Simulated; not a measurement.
# IYbBi2O4, PBE: a self-consistent calculation at fixed positions

Program: an electronic-structure code (development build), plane waves with its own PAW datasets. The cell is strained, with displaced atoms. It was generated, and needn't be a real material.

## Input

Lengths are in Å, energies in eV and positions fractional. Keys for the starting density, mixing and convergence are left out.

```yaml
crystal:
  lattice:
    - [3.772518, 0.058703, -0.073432]
    - [0.058703, 3.845505, -0.127658]
    - [-0.180936, -0.31455, 9.235653]
  atoms:
    - { symbol: I, position: [0.993306, 0.974426, 0.483379] }
    - { symbol: Yb, position: [0.025543, 0.02288, 0.011204] }
    - { symbol: Bi, position: [0.46438, 0.486712, 0.720659] }
    - { symbol: Bi, position: [0.543913, 0.453734, 0.243449] }
    - { symbol: O, position: [0.541151, 0.999816, 0.885211] }
    - { symbol: O, position: [0.949538, 0.551926, 0.851931] }
    - { symbol: O, position: [0.484641, 0.001002, 0.145145] }
    - { symbol: O, position: [0.995459, 0.504162, 0.152101] }
kpoints:
  mp_grid: { grid: [5, 5, 2], shift: [0.5, 0.5, 0.5] }
magnetization:
  spin_polarized: false
scf:
  occupations: { method: fermi_dirac }
  lower_state_search: "off"
hamiltonian:
  pseudopotentials: { kind: paw }
  xc: pbe
basis:
  ecutwfc: 420
```

## Result

- Free energy: -48371.2127 eV per cell, -6046.4016 eV per atom (its zero depends on the PAW datasets)
- Energy extrapolated to zero smearing: -48371.0897 eV per cell
- Valence electrons: 95
- k-points at the start of the run: 25
- Spin: not polarised

Electrons near each atom are the smooth valence density's integral over a sphere (radii in Å: I 1.40, Yb 1.40, Bi 1.40, O 0.95). The spheres may overlap, only waves up to 11 Å⁻¹ are summed, and the values aren't ionic charges.

| Atom | Electrons |
|---|---|
| I 1 | 15.15 |
| Yb 2 | 22.36 |
| Bi 3 | 12.66 |
| Bi 4 | 13.29 |
| O 5 | 5.64 |
| O 6 | 5.66 |
| O 7 | 5.86 |
| O 8 | 5.85 |

Long-wave Fourier components of the smooth valence density, as its integral over the cell times exp(-iG·r), in electrons:

| h k l | d, Å | Re | Im |
|---|---|---|---|
| 0 0 1 | 9.215 | 19.7 | -4.33 |
| 0 0 2 | 4.608 | 7.66 | -4.52 |
| 0 1 0 | 3.838 | 11.7 | -2.55 |
| 1 0 0 | 3.769 | 11.5 | 0.55 |
| 0 1 -1 | 3.629 | 12.0 | -0.42 |
| 1 0 -1 | 3.535 | 4.64 | 0.70 |
| 0 1 1 | 3.462 | 5.90 | -6.23 |
| 1 0 1 | 3.444 | 8.50 | -3.03 |
| 0 0 3 | 3.072 | -5.78 | -3.12 |
| 0 1 -2 | 3.050 | 45.9 | -1.84 |
| 1 0 -2 | 2.973 | 41.8 | -5.77 |
| 1 0 2 | 2.865 | 33.3 | 0.07 |
| 0 1 2 | 2.857 | 38.8 | 4.70 |
| 1 1 0 | 2.729 | 20.7 | 0.20 |

This state isn't known to be the ground state.
